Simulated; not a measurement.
# Bi4Ce2Au2, PBE +U: a self-consistent calculation at fixed positions

Program: an electronic-structure code (development build), plane waves with its own PAW datasets. The cell is strained, with displaced atoms. It was generated, and needn't be a real material.

## Input

Lengths are in Å, energies in eV and positions fractional. Keys for the starting density, mixing and convergence are left out.

```yaml
crystal:
  lattice:
    - [4.697164, 0.000979, -0.011401]
    - [0.000979, 4.66773, -0.000502]
    - [-0.024481, -0.001079, 10.037106]
  atoms:
    - { symbol: Bi, position: [0.249399, 0.251236, 0.817657] }
    - { symbol: Bi, position: [0.731905, 0.748935, 0.184015] }
    - { symbol: Ce, position: [0.765819, 0.757671, 0.760486], spin: 1.0 }
    - { symbol: Ce, position: [0.252742, 0.252441, 0.238174], spin: 1.0 }
    - { symbol: Bi, position: [0.744183, 0.250665, 0.497267] }
    - { symbol: Bi, position: [0.242921, 0.74864, 0.497627] }
    - { symbol: Au, position: [0.750656, 0.256138, 0.000939] }
    - { symbol: Au, position: [0.240194, 0.729258, 0.000418] }
kpoints:
  mp_grid: { grid: [4, 4, 2], shift: [0.5, 0.5, 0.0] }
magnetization:
  spin_polarized: true
scf:
  occupations: { method: cold, width: 0.1139 }
hamiltonian:
  pseudopotentials: { kind: paw }
  xc: pbe
  hubbard:
    projectors: all-electron-ortho-atomic
    sites: [{ species: Ce, l: f, u_eff: 6.8 }]
basis:
  ecutwfc: 420
```

## Result

- Free energy: -89039.2631 eV per cell, -11129.9079 eV per atom (its zero depends on the PAW datasets)
- Energy extrapolated to zero smearing: -89039.2667 eV per cell
- Valence electrons: 122
- k-points at the start of the run: 16
- Spin: collinear
- Total spin moment of the cell: about 2.0 μB

Electrons near each atom are the smooth valence density's integral over a sphere (radii in Å: Bi 1.40, Ce 1.40, Au 1.40). The spheres may overlap, only waves up to 11 Å⁻¹ are summed, and the values aren't ionic charges. The spin moments are the program's own, from other spheres that don't overlap.

| Atom | Electrons | Spin moment, μB |
|---|---|---|
| Bi 1 | 12.91 | -0.01 |
| Bi 2 | 12.91 | -0.01 |
| Ce 3 | 9.27 | 1.00 |
| Ce 4 | 9.28 | 1.00 |
| Bi 5 | 12.86 | -0.01 |
| Bi 6 | 12.86 | -0.01 |
| Au 7 | 17.84 | -0.01 |
| Au 8 | 17.84 | -0.01 |

Long-wave Fourier components of the smooth valence density, as its integral over the cell times exp(-iG·r), in electrons:

| h k l | d, Å | Re | Im |
|---|---|---|---|
| 0 0 1 | 10.037 | 21.1 | -0.66 |
| 0 0 2 | 5.019 | 23.3 | 0.50 |
| 1 0 0 | 4.697 | 0.51 | -0.09 |
| 0 1 0 | 4.668 | -2.64 | -0.14 |
| 1 0 -1 | 4.262 | -4.78 | -2.14 |
| 1 0 1 | 4.246 | 5.70 | 1.81 |
| 0 1 -1 | 4.233 | -7.53 | -0.73 |
| 0 1 1 | 4.232 | 2.75 | 0.18 |
| 1 0 -2 | 3.438 | -10.7 | -0.92 |
| 1 0 2 | 3.421 | 12.9 | 0.80 |
| 0 1 -2 | 3.418 | -14.1 | -0.30 |
| 0 1 2 | 3.417 | 9.34 | -0.18 |
| 0 0 3 | 3.346 | -10.9 | -0.93 |
| 1 1 0 | 3.312 | 14.8 | 2.59 |

This state isn't known to be the ground state. An open f shell has many self-consistent states, and a run often ends in a higher one.
